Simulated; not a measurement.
# O2S2La2Cu2, PBE +U: a self-consistent calculation at fixed positions

Program: an electronic-structure code (development build), plane waves with its own PAW datasets. The cell is strained, with displaced atoms. It was generated, and needn't be a real material.

## Input

Lengths are in Å, energies in eV and positions fractional. Keys for the starting density, mixing and convergence are left out.

```yaml
crystal:
  lattice:
    - [3.954328, 0.020677, 0.021765]
    - [0.020677, 4.034043, 0.035953]
    - [0.046388, 0.076629, 8.429982]
  atoms:
    - { symbol: O, position: [0.25778, 0.730145, 0.98758] }
    - { symbol: O, position: [0.737064, 0.270997, 0.98646] }
    - { symbol: S, position: [0.250525, 0.225481, 0.666856] }
    - { symbol: S, position: [0.745328, 0.730731, 0.333216] }
    - { symbol: La, position: [0.257737, 0.265005, 0.155514] }
    - { symbol: La, position: [0.771461, 0.76913, 0.848273] }
    - { symbol: Cu, position: [0.253439, 0.755694, 0.486767] }
    - { symbol: Cu, position: [0.717179, 0.265101, 0.502713] }
kpoints:
  mp_grid: { grid: [5, 5, 2], shift: [0.5, 0.5, 0.5] }
magnetization:
  spin_polarized: true
scf:
  occupations: { method: gaussian, width: 0.0221 }
hamiltonian:
  pseudopotentials: { kind: paw }
  xc: pbe
  hubbard:
    projectors: all-electron-ortho-atomic
    sites: [{ species: Cu, l: d, u_eff: 3.26 }]
basis:
  ecutwfc: 420
```

## Result

- Free energy: -28699.9594 eV per cell, -3587.4949 eV per atom (its zero depends on the PAW datasets)
- Energy extrapolated to zero smearing: -28699.9594 eV per cell
- Valence electrons: 84
- k-points at the start of the run: 25
- Spin: collinear, with every site's spin moment under 0.01 μB

Electrons near each atom are the smooth valence density's integral over a sphere (radii in Å: O 0.95, S 1.32, La 1.40, Cu 1.40). The spheres may overlap, only waves up to 11 Å⁻¹ are summed, and the values aren't ionic charges.

| Atom | Electrons |
|---|---|
| O 1 | 5.72 |
| O 2 | 5.71 |
| S 3 | 5.42 |
| S 4 | 5.45 |
| La 5 | 8.24 |
| La 6 | 8.38 |
| Cu 7 | 18.60 |
| Cu 8 | 18.62 |

Long-wave Fourier components of the smooth valence density, as the integral over the cell of the density times exp(-iG·r), in electrons:

| h k l | d, Å | Re | Im |
|---|---|---|---|
| 0 0 1 | 8.429 | -19.4 | -0.33 |
| 0 0 2 | 4.214 | 34.7 | 4.03 |
| 0 1 0 | 4.033 | -2.01 | 0.09 |
| 1 0 0 | 3.954 | -3.95 | -0.38 |
| 0 1 1 | 3.664 | -1.50 | 1.76 |
| 0 1 -1 | 3.613 | 0.79 | -1.50 |
| 1 0 1 | 3.595 | -1.03 | 1.18 |
| 1 0 -1 | 3.565 | 7.43 | -0.41 |
| 0 1 2 | 2.940 | -16.5 | 0.15 |
| 1 0 2 | 2.899 | -12.5 | 0.57 |
| 0 1 -2 | 2.888 | 12.0 | -0.11 |
| 1 0 -2 | 2.868 | 4.49 | -0.52 |
| 1 1 0 | 2.838 | 25.2 | 1.59 |
| 0 0 3 | 2.809 | -21.7 | -0.43 |

This state isn't known to be the ground state.
